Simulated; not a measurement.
# Cu2O6V2, PBE: a self-consistent calculation at fixed positions

Program: an electronic-structure code (development build), plane waves with its own PAW datasets. The cell is disordered. It was generated, and needn't be a real material.

## Input

Lengths are in Å, energies in eV and positions fractional. Keys for the starting density, mixing and convergence are left out.

```yaml
crystal:
  lattice:
    - [4.468147, 0.274177, 0.384509]
    - [0.21578, 4.937219, 0.432365]
    - [0.403952, 0.262429, 4.83184]
  atoms:
    - { symbol: Cu, position: [0.443382, 0.534892, 0.765717] }
    - { symbol: Cu, position: [0.124509, 0.141999, 0.998172] }
    - { symbol: O, position: [0.422236, 0.969761, 0.658543] }
    - { symbol: O, position: [0.910113, 0.554735, 0.800202] }
    - { symbol: O, position: [0.967067, 0.584923, 0.368682] }
    - { symbol: O, position: [0.68728, 0.306055, 0.185608] }
    - { symbol: O, position: [0.061942, 0.717348, 0.023756] }
    - { symbol: O, position: [0.616425, 0.137213, 0.924285] }
    - { symbol: V, position: [0.934332, 0.986821, 0.550649] }
    - { symbol: V, position: [0.518793, 0.752857, 0.222975] }
kpoints:
  mp_grid: { grid: [4, 4, 4], shift: [0.0, 0.0, 0.5] }
magnetization:
  spin_polarized: false
scf:
  occupations: { method: fermi_dirac }
  lower_state_search: "off"
hamiltonian:
  pseudopotentials: { kind: paw }
  xc: pbe
basis:
  ecutwfc: 420
```

## Result

- Free energy: -22463.0968 eV per cell, -2246.3097 eV per atom (its zero depends on the PAW datasets)
- Energy extrapolated to zero smearing: -22462.9257 eV per cell
- Valence electrons: 100
- k-points at the start of the run: 32
- Spin: not polarised

Electrons near each atom are the smooth valence density's integral over a sphere (radii in Å: Cu 1.40, O 0.95, V 1.40). The spheres may overlap, only waves up to 11 Å⁻¹ are summed, and the values aren't ionic charges.

| Atom | Electrons |
|---|---|
| Cu 1 | 18.59 |
| Cu 2 | 18.65 |
| O 3 | 5.53 |
| O 4 | 5.48 |
| O 5 | 5.43 |
| O 6 | 5.46 |
| O 7 | 5.52 |
| O 8 | 5.52 |
| V 9 | 11.79 |
| V 10 | 11.78 |

Long-wave Fourier components of the smooth valence density, as its integral over the cell times exp(-iG·r), in electrons:

| h k l | d, Å | Re | Im |
|---|---|---|---|
| 0 1 0 | 4.889 | 1.10 | 3.64 |
| 0 0 1 | 4.745 | 17.3 | 12.2 |
| 1 0 0 | 4.409 | -0.84 | -4.52 |
| 0 1 1 | 3.646 | 2.82 | -19.6 |
| 1 0 1 | 3.518 | 8.87 | -17.1 |
| 1 1 0 | 3.430 | 13.2 | -10.9 |
| 0 1 -1 | 3.207 | -3.10 | -6.03 |
| 1 -1 0 | 3.139 | 15.6 | 5.65 |
| 1 1 1 | 3.111 | -9.46 | -1.43 |
| 1 0 -1 | 3.002 | -6.08 | -3.51 |
| 1 -1 1 | 2.655 | 3.06 | 8.88 |
| 1 -1 -1 | 2.582 | 6.34 | -12.6 |
| 1 1 -1 | 2.536 | 6.17 | -19.4 |
| 0 2 0 | 2.445 | 10.5 | -23.7 |

This state isn't known to be the ground state.
